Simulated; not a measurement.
# O8Cd4Sn2, r2SCAN: a self-consistent calculation at fixed positions

Program: an electronic-structure code (development build), plane waves with its own PAW datasets. The cell is a slab in vacuum. It was generated, and needn't be a real material.

## Input

Lengths are in Å, energies in eV and positions fractional. Keys for the starting density, mixing and convergence are left out.

```yaml
crystal:
  lattice:
    - [3.285456, 0.0, 0.0]
    - [0.1531, 5.531175, 0.0]
    - [0.0, 0.0, 18.477054]
  atoms:
    - { symbol: O, position: [0.039443, 0.35647, 0.100551] }
    - { symbol: O, position: [0.08395, 0.608998, 0.311038] }
    - { symbol: O, position: [0.011855, 0.890051, 0.038017] }
    - { symbol: O, position: [0.040692, 0.09212, 0.364449] }
    - { symbol: Cd, position: [0.518022, 0.05793, 0.108208] }
    - { symbol: Cd, position: [0.552755, 0.904487, 0.300232] }
    - { symbol: Cd, position: [0.503145, 0.549734, 0.032564] }
    - { symbol: Cd, position: [0.571068, 0.38373, 0.367629] }
    - { symbol: Sn, position: [0.069644, 0.894208, 0.470024] }
    - { symbol: Sn, position: [0.992767, 0.484886, 0.201734] }
    - { symbol: O, position: [0.531341, 0.130433, 0.501994] }
    - { symbol: O, position: [0.587245, 0.710766, 0.44198] }
    - { symbol: O, position: [0.524899, 0.659095, 0.173822] }
    - { symbol: O, position: [0.566583, 0.261937, 0.237341] }
kpoints:
  mp_grid: { grid: [6, 3, 1], shift: [0.5, 0.5, 0.0] }
magnetization:
  spin_polarized: false
scf:
  occupations: { method: fermi_dirac }
  lower_state_search: "off"
hamiltonian:
  pseudopotentials: { kind: paw }
  xc: r2scan
basis:
  ecutwfc: 500
```

## Result

- Free energy: -49693.5720 eV per cell, -3549.5409 eV per atom (its zero depends on the PAW datasets)
- Energy extrapolated to zero smearing: -49693.5670 eV per cell
- Valence electrons: 156
- k-points at the start of the run: 9
- Spin: not polarised

Electrons near each atom are the smooth valence density's integral over a sphere (radii in Å: O 0.95, Cd 1.40, Sn 1.40). The spheres may overlap, only waves up to 11 Å⁻¹ are summed, and the values aren't ionic charges.

| Atom | Electrons |
|---|---|
| O 1 | 5.72 |
| O 2 | 5.68 |
| O 3 | 5.51 |
| O 4 | 5.68 |
| Cd 5 | 18.65 |
| Cd 6 | 18.72 |
| Cd 7 | 18.50 |
| Cd 8 | 18.71 |
| Sn 9 | 12.40 |
| Sn 10 | 12.93 |
| O 11 | 5.54 |
| O 12 | 5.76 |
| O 13 | 5.82 |
| O 14 | 5.71 |

Long-wave Fourier components of the smooth valence density, as its integral over the cell times exp(-iG·r), in electrons:

| h k l | d, Å | Re | Im |
|---|---|---|---|
| 0 0 1 | 18.477 | 1.95 | -93.7 |
| 0 0 2 | 9.239 | 8.77 | 0.96 |
| 0 0 3 | 6.159 | 13.2 | -34.1 |
| 0 1 0 | 5.531 | -0.82 | 3.27 |
| 0 1 1 | 5.299 | -17.0 | 3.08 |
| 0 1 -1 | 5.299 | -13.2 | -3.66 |
| 0 1 2 | 4.746 | 1.56 | 6.66 |
| 0 1 -2 | 4.746 | 9.50 | 5.69 |
| 0 0 4 | 4.619 | -0.61 | -23.2 |
| 0 1 3 | 4.115 | -17.8 | 0.72 |
| 0 1 -3 | 4.115 | -7.14 | 7.06 |
| 0 0 5 | 3.695 | -14.2 | -8.03 |
| 0 1 4 | 3.546 | -1.63 | 11.5 |
| 0 1 -4 | 3.546 | -0.88 | 33.6 |

This state isn't known to be the ground state.
